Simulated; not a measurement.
# Sc2S2, HSE06: a self-consistent calculation at fixed positions

Program: an electronic-structure code (development build), plane waves with its own PAW datasets. The cell is strained, with displaced atoms. It was generated, and needn't be a real material.

## Input

Lengths are in Å, energies in eV and positions fractional. Keys for the starting density, mixing and convergence are left out.

```yaml
crystal:
  lattice:
    - [-2.514225, 5.025836, 2.467206]
    - [2.544597, -0.022567, 2.542712]
    - [2.469159, 2.46395, 0.052871]
  atoms:
    - { symbol: Sc, position: [0.243005, 0.746527, 0.506633] }
    - { symbol: Sc, position: [0.757397, 0.252217, 0.497165] }
    - { symbol: S, position: [0.995205, 0.018329, 0.988104] }
    - { symbol: S, position: [0.50479, 0.520998, 0.996536] }
kpoints:
  mp_grid: { grid: [2, 4, 4], shift: [0, 0, 0] }
magnetization:
  spin_polarized: false
scf:
  occupations: { method: fermi_dirac }
hamiltonian:
  pseudopotentials: { kind: paw }
  xc: hse06
basis:
  ecutwfc: 420
```

## Result

The hybrid ran on the mesh above. Its free energy and density were then corrected to a 3×6×6 mesh, by adding the change that a PBE run showed between the two meshes.

- Free energy: -6084.5454 eV per cell, -1521.1363 eV per atom (its zero depends on the PAW datasets)
- Valence electrons: 34
- k-points at the start of the run: 20
- Spin: not polarised

Electrons near each atom are the smooth valence density's integral over a sphere (radii in Å: Sc 1.40, S 1.32). The spheres may overlap, only waves up to 11 Å⁻¹ are summed, and the values aren't ionic charges.

| Atom | Electrons |
|---|---|
| Sc 1 | 9.87 |
| Sc 2 | 9.95 |
| S 3 | 5.78 |
| S 4 | 5.70 |

Long-wave Fourier components of the smooth valence density, as its integral over the cell times exp(-iG·r), in electrons:

| h k l | d, Å | Re | Im |
|---|---|---|---|
| 1 0 0 | 5.753 | 0.84 | 0.29 |
| 0 1 0 | 3.042 | -0.24 | 0.04 |
| 0 1 1 | 3.023 | -0.15 | 0.21 |
| 1 0 1 | 2.973 | -0.22 | 0.29 |
| 1 -1 0 | 2.935 | -7.30 | 0.73 |
| 1 1 1 | 2.900 | -7.26 | -0.28 |
| 2 0 0 | 2.877 | -7.19 | 0.03 |
| 0 0 1 | 2.819 | -7.21 | 0.39 |
| 1 -1 -1 | 2.498 | 14.2 | 0.34 |
| 1 1 0 | 2.496 | 14.1 | -0.41 |
| 2 0 1 | 2.494 | 14.1 | 0.02 |
| 2 -1 0 | 2.328 | -0.73 | 0.17 |
| 2 1 1 | 2.301 | -0.74 | 0.29 |
| 1 0 -1 | 2.242 | -0.70 | -0.01 |

This state isn't known to be the ground state.
